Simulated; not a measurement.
# Li2P2H4O4, LDA: a self-consistent calculation at fixed positions

Program: an electronic-structure code (development build), plane waves with its own PAW datasets. The cell matches entry 2014097 of the Crystallography Open Database, at 1.046 times its volume per atom.

## Input

Lengths are in Å, energies in eV and positions fractional. Keys for the starting density, mixing and convergence are left out.

```yaml
crystal:
  lattice:
    - [0.0, 5.391567, 0.0]
    - [4.74908, -2.695783, 0.0]
    - [2.081287, 0.0, -6.308368]
  atoms:
    - { symbol: Li, position: [0.2503, 0.0, 0.0] }
    - { symbol: Li, position: [0.7497, 0.0, 0.0] }
    - { symbol: P, position: [0.80832, 0.61664, 0.73192] }
    - { symbol: P, position: [0.19168, 0.38336, 0.26808] }
    - { symbol: H, position: [0.663, 0.692, 0.581] }
    - { symbol: H, position: [0.971, 0.308, 0.419] }
    - { symbol: H, position: [0.337, 0.308, 0.419] }
    - { symbol: H, position: [0.029, 0.692, 0.581] }
    - { symbol: O, position: [0.9156, 0.8312, 0.8565] }
    - { symbol: O, position: [0.0844, 0.1688, 0.1435] }
    - { symbol: O, position: [0.6438, 0.2876, 0.8444] }
    - { symbol: O, position: [0.3562, 0.7124, 0.1556] }
kpoints:
  mp_grid: { grid: [4, 4, 3], shift: [0.0, 0.5, 0.0] }
magnetization:
  spin_polarized: false
scf:
  occupations: { method: methfessel_paxton, width: 0.0655 }
  lower_state_search: "off"
hamiltonian:
  pseudopotentials: { kind: paw }
  xc: lda
basis:
  ecutwfc: 420
```

## Result

- Free energy: -4144.6401 eV per cell, -345.3867 eV per atom (its zero depends on the PAW datasets)
- Energy extrapolated to zero smearing: -4144.6401 eV per cell
- Valence electrons: 44
- k-points at the start of the run: 16
- Spin: not polarised

Electrons near each atom are the smooth valence density's integral over a sphere (radii in Å: Li 1.40, P 1.39, H 0.66, O 0.95). The spheres may overlap, only waves up to 11 Å⁻¹ are summed, and the values aren't ionic charges.

| Atom | Electrons |
|---|---|
| Li 1 | 3.54 |
| Li 2 | 3.54 |
| P 3 | 8.01 |
| P 4 | 8.01 |
| H 5 | 0.79 |
| H 6 | 0.79 |
| H 7 | 0.79 |
| H 8 | 0.79 |
| O 9 | 5.89 |
| O 10 | 5.89 |
| O 11 | 5.88 |
| O 12 | 5.88 |

Long-wave Fourier components of the smooth valence density, as the integral over the cell of the density times exp(-iG·r), in electrons:

| h k l | d, Å | Re | Im |
|---|---|---|---|
| 0 0 1 | 6.308 | 14.5 | 0.00 |
| 1 0 0 | 4.628 | 5.60 | 0.00 |
| 1 -1 0 | 4.628 | 5.60 | 0.00 |
| 0 1 0 | 4.510 | 1.77 | 0.00 |
| 0 1 1 | 4.374 | 3.87 | 0.00 |
| 1 0 1 | 4.055 | -15.3 | 0.00 |
| 1 -1 -1 | 4.055 | -15.3 | 0.00 |
| 1 0 -1 | 3.474 | 15.7 | 0.00 |
| 1 -1 1 | 3.474 | 15.7 | 0.00 |
| 0 1 -1 | 3.222 | 9.43 | 0.00 |
| 0 0 2 | 3.154 | -3.81 | 0.00 |
| 0 1 2 | 3.077 | 8.78 | 0.00 |
| 1 0 2 | 2.826 | -9.41 | 0.00 |
| 1 -1 -2 | 2.826 | -9.41 | 0.00 |

This state isn't known to be the ground state.
